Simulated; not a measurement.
# Ba2Te8Al4, a composed functional: a self-consistent calculation at fixed positions

Program: an electronic-structure code (development build), plane waves with its own PAW datasets. The cell is a slab in vacuum. It was generated, and needn't be a real material.

## Input

Lengths are in Å, energies in eV and positions fractional. Keys for the starting density, mixing and convergence are left out.

```yaml
crystal:
  lattice:
    - [8.779965, 0.0, 0.0]
    - [0.120953, 8.794984, 0.0]
    - [0.0, 0.0, 14.390007]
  atoms:
    - { symbol: Ba, position: [0.254292, 0.261437, 0.18024] }
    - { symbol: Ba, position: [0.760716, 0.757123, 0.190286] }
    - { symbol: Te, position: [0.935671, 0.07234, 0.062] }
    - { symbol: Te, position: [0.40816, 0.9184, 0.053618] }
    - { symbol: Te, position: [0.587675, 0.401123, 0.062071] }
    - { symbol: Te, position: [0.079461, 0.572326, 0.07049] }
    - { symbol: Te, position: [0.906367, 0.433274, 0.293423] }
    - { symbol: Te, position: [0.414292, 0.590996, 0.291038] }
    - { symbol: Te, position: [0.600979, 0.096726, 0.296347] }
    - { symbol: Te, position: [0.0922, 0.898541, 0.298421] }
    - { symbol: Al, position: [0.740262, 0.243948, 0.176726] }
    - { symbol: Al, position: [0.247842, 0.759769, 0.182943] }
    - { symbol: Al, position: [0.750086, 0.264463, 0.422541] }
    - { symbol: Al, position: [0.235414, 0.76157, 0.426198] }
kpoints:
  mp_grid: { grid: [2, 2, 1], shift: [0.5, 0.0, 0.0] }
magnetization:
  spin_polarized: false
scf:
  occupations: { method: cold, width: 0.0804 }
  lower_state_search: "off"
hamiltonian:
  pseudopotentials: { kind: paw }
  xc: { exchange: { b88: 0.85, rpw86: 0.15 }, correlation: lda }
basis:
  ecutwfc: 420
```

## Result

- Free energy: -70833.1165 eV per cell, -5059.5083 eV per atom (its zero depends on the PAW datasets)
- Energy extrapolated to zero smearing: -70833.1165 eV per cell
- Valence electrons: 160
- k-points at the start of the run: 2
- Spin: not polarised

Electrons near each atom are the smooth valence density's integral over a sphere (radii in Å: Ba 1.40, Te 1.40, Al 1.40). The spheres may overlap, only waves up to 11 Å⁻¹ are summed, and the values aren't ionic charges.

| Atom | Electrons |
|---|---|
| Ba 1 | 7.32 |
| Ba 2 | 7.33 |
| Te 3 | 14.05 |
| Te 4 | 14.05 |
| Te 5 | 14.12 |
| Te 6 | 14.08 |
| Te 7 | 14.18 |
| Te 8 | 14.20 |
| Te 9 | 14.28 |
| Te 10 | 14.34 |
| Al 11 | 2.12 |
| Al 12 | 2.13 |
| Al 13 | 1.74 |
| Al 14 | 1.79 |

Long-wave Fourier components of the smooth valence density, as its integral over the cell times exp(-iG·r), in electrons:

| h k l | d, Å | Re | Im |
|---|---|---|---|
| 0 0 1 | 14.390 | 45.4 | -108 |
| 0 1 0 | 8.795 | -1.14 | 1.03 |
| 1 0 0 | 8.779 | 2.09 | -0.32 |
| 0 1 1 | 7.504 | 3.02 | 0.58 |
| 0 1 -1 | 7.504 | -0.70 | -5.46 |
| 1 0 1 | 7.495 | 1.35 | -4.23 |
| 1 0 -1 | 7.495 | -0.40 | -0.11 |
| 0 0 2 | 7.195 | -19.0 | -20.8 |
| 1 1 0 | 6.256 | 22.5 | 2.53 |
| 1 -1 0 | 6.171 | -23.1 | -5.55 |
| 1 1 1 | 5.738 | 4.46 | -13.1 |
| 1 1 -1 | 5.738 | -3.22 | 10.9 |
| 1 -1 1 | 5.672 | -3.61 | 11.9 |
| 1 -1 -1 | 5.672 | 3.01 | -13.4 |

This state isn't known to be the ground state.
